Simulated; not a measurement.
# Os3W, a composed functional +U: a self-consistent calculation at fixed positions

Program: an electronic-structure code (development build), plane waves with its own PAW datasets. The cell is a known structure type with other elements put in, at an estimated volume. It was generated, and needn't be a real material.

## Input

Lengths are in Å, energies in eV and positions fractional. Keys for the starting density, mixing and convergence are left out.

```yaml
crystal:
  lattice:
    - [3.8363022, 0.0, 0.0]
    - [0.0, 3.8363022, 0.0]
    - [0.0, 0.0, 3.8363022]
  atoms:
    - { symbol: Os, position: [0.0, 0.5, 0.5] }
    - { symbol: Os, position: [0.5, 0.0, 0.5] }
    - { symbol: Os, position: [0.5, 0.5, 0.0] }
    - { symbol: W, position: [0.0, 0.0, 0.0] }
kpoints:
  mp_grid: { grid: [5, 5, 5], shift: [0.0, 0.0, 0.0] }
magnetization:
  spin_polarized: false
scf:
  occupations: { method: fermi_dirac, width: 0.0274 }
  lower_state_search: "off"
hamiltonian:
  pseudopotentials: { kind: paw }
  xc: { exchange: { rpw86: 0.6, slater: 0.4 }, correlation: pbe }
  hubbard:
    projectors: atomic
    sites:
      - { species: Os, l: d, u_eff: 2.13 }
      - { species: W, l: d, u_eff: 0.75 }
basis:
  ecutwfc: 420
```

## Result

- Free energy: -44150.9584 eV per cell, -11037.7396 eV per atom (its zero depends on the PAW datasets)
- Energy extrapolated to zero smearing: -44150.9532 eV per cell
- Valence electrons: 62
- k-points at the start of the run: 10
- Spin: not polarised

Electrons near each atom are the smooth valence density's integral over a sphere (radii in Å: Os 1.40, W 1.40). The spheres may overlap, only waves up to 11 Å⁻¹ are summed, and the values aren't ionic charges.

| Atom | Electrons |
|---|---|
| Os 1 | 15.27 |
| Os 2 | 15.27 |
| Os 3 | 15.27 |
| W 4 | 12.77 |

Eigenvalues of the Hubbard occupation matrices (for one spin):

- Os 1 5d: 0.78 0.78 0.78 0.81 0.85
- Os 2 5d: 0.78 0.78 0.78 0.81 0.85
- Os 3 5d: 0.78 0.78 0.78 0.81 0.85
- W 4 5d: 0.60 0.60 0.69 0.69 0.69

Long-wave Fourier components of the smooth valence density, as its integral over the cell times exp(-iG·r), in electrons:

| h k l | d, Å | Re | Im |
|---|---|---|---|
| 0 0 1 | 3.836 | -1.94 | 0.00 |
| 0 1 0 | 3.836 | -1.94 | 0.00 |
| 1 0 0 | 3.836 | -1.94 | 0.00 |
| 0 1 1 | 2.713 | -1.69 | 0.00 |
| 0 1 -1 | 2.713 | -1.69 | 0.00 |
| 1 0 1 | 2.713 | -1.69 | 0.00 |
| 1 0 -1 | 2.713 | -1.69 | 0.00 |
| 1 1 0 | 2.713 | -1.69 | 0.00 |
| 1 -1 0 | 2.713 | -1.69 | 0.00 |
| 1 1 1 | 2.215 | 22.8 | 0.00 |
| 1 1 -1 | 2.215 | 22.8 | 0.00 |
| 1 -1 1 | 2.215 | 22.8 | 0.00 |
| 1 -1 -1 | 2.215 | 22.8 | 0.00 |
| 0 0 2 | 1.918 | 17.5 | 0.00 |

This state isn't known to be the ground state.
